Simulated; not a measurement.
# Ba2SmPrO6, r2SCAN +U: a self-consistent calculation at fixed positions

Program: an electronic-structure code (development build), plane waves with its own PAW datasets. The cell is a known structure type with other elements put in, at an estimated volume. It was generated, and needn't be a real material.

## Input

Lengths are in Å, energies in eV and positions fractional. Keys for the starting density, mixing and convergence are left out.

```yaml
crystal:
  lattice:
    - [0.0, 4.256136, 4.256136]
    - [4.256136, 0.0, 4.256136]
    - [4.256136, 4.256136, 0.0]
  atoms:
    - { symbol: Ba, position: [0.25, 0.25, 0.25] }
    - { symbol: Ba, position: [0.75, 0.75, 0.75] }
    - { symbol: Sm, position: [0.0, 0.0, 0.0], spin: 5.0 }
    - { symbol: Pr, position: [0.5, 0.5, 0.5], spin: 2.0 }
    - { symbol: O, position: [0.754, 0.246, 0.246] }
    - { symbol: O, position: [0.246, 0.754, 0.246] }
    - { symbol: O, position: [0.246, 0.754, 0.754] }
    - { symbol: O, position: [0.754, 0.246, 0.754] }
    - { symbol: O, position: [0.246, 0.246, 0.754] }
    - { symbol: O, position: [0.754, 0.754, 0.246] }
kpoints:
  mp_grid: { grid: [4, 4, 4], shift: [0.0, 0.0, 0.0] }
magnetization:
  spin_polarized: true
scf:
  occupations: { method: fermi_dirac }
hamiltonian:
  pseudopotentials: { kind: paw }
  xc: r2scan
  hubbard:
    projectors: all-electron-ortho-atomic
    sites:
      - { species: Pr, l: f, u_eff: 3.11 }
      - { species: Sm, l: f, u_eff: 5.13 }
    double_counting: amf
basis:
  ecutwfc: 500
```

## Result

- Free energy: -30567.5203 eV per cell, -3056.7520 eV per atom (its zero depends on the PAW datasets)
- Energy extrapolated to zero smearing: -30567.5203 eV per cell
- Valence electrons: 85
- k-points at the start of the run: 36 (the crystal's symmetry wasn't imposed)
- Spin: collinear
- Total spin moment of the cell: about 3.0 μB

Electrons near each atom are the smooth valence density's integral over a sphere (radii in Å: Ba 1.40, Sm 1.40, Pr 1.40, O 0.95). The spheres may overlap, only waves up to 11 Å⁻¹ are summed, and the values aren't ionic charges. The spin moments are the program's own, from other spheres that don't overlap.

| Atom | Electrons | Spin moment, μB |
|---|---|---|
| Ba 1 | 7.34 | 0.00 |
| Ba 2 | 7.34 | 0.00 |
| Sm 3 | 14.42 | 1.51 |
| Pr 4 | 10.94 | 1.08 |
| O 5 | 5.75 | 0.04 |
| O 6 | 5.75 | 0.04 |
| O 7 | 5.75 | 0.04 |
| O 8 | 5.75 | 0.04 |
| O 9 | 5.75 | 0.04 |
| O 10 | 5.75 | 0.04 |

Long-wave Fourier components of the smooth valence density, as its integral over the cell times exp(-iG·r), in electrons:

| h k l | d, Å | Re | Im |
|---|---|---|---|
| 0 0 1 | 4.915 | 3.93 | 0.00 |
| 0 1 0 | 4.915 | 3.93 | 0.00 |
| 1 0 0 | 4.915 | 3.93 | 0.00 |
| 1 1 1 | 4.915 | 3.93 | 0.00 |
| 0 1 1 | 4.256 | 19.1 | 0.00 |
| 1 0 1 | 4.256 | 19.1 | 0.00 |
| 1 1 0 | 4.256 | 19.1 | 0.00 |
| 0 1 -1 | 3.010 | 11.9 | 0.00 |
| 1 0 -1 | 3.010 | 11.9 | 0.00 |
| 1 1 2 | 3.010 | 11.9 | 0.00 |
| 1 2 1 | 3.010 | 11.9 | 0.00 |
| 1 -1 0 | 3.010 | 11.9 | 0.00 |
| 2 1 1 | 3.010 | 11.9 | 0.00 |
| 0 1 2 | 2.567 | 2.72 | 0.00 |

This state isn't known to be the ground state. An open f shell has many self-consistent states, and a run often ends in a higher one.
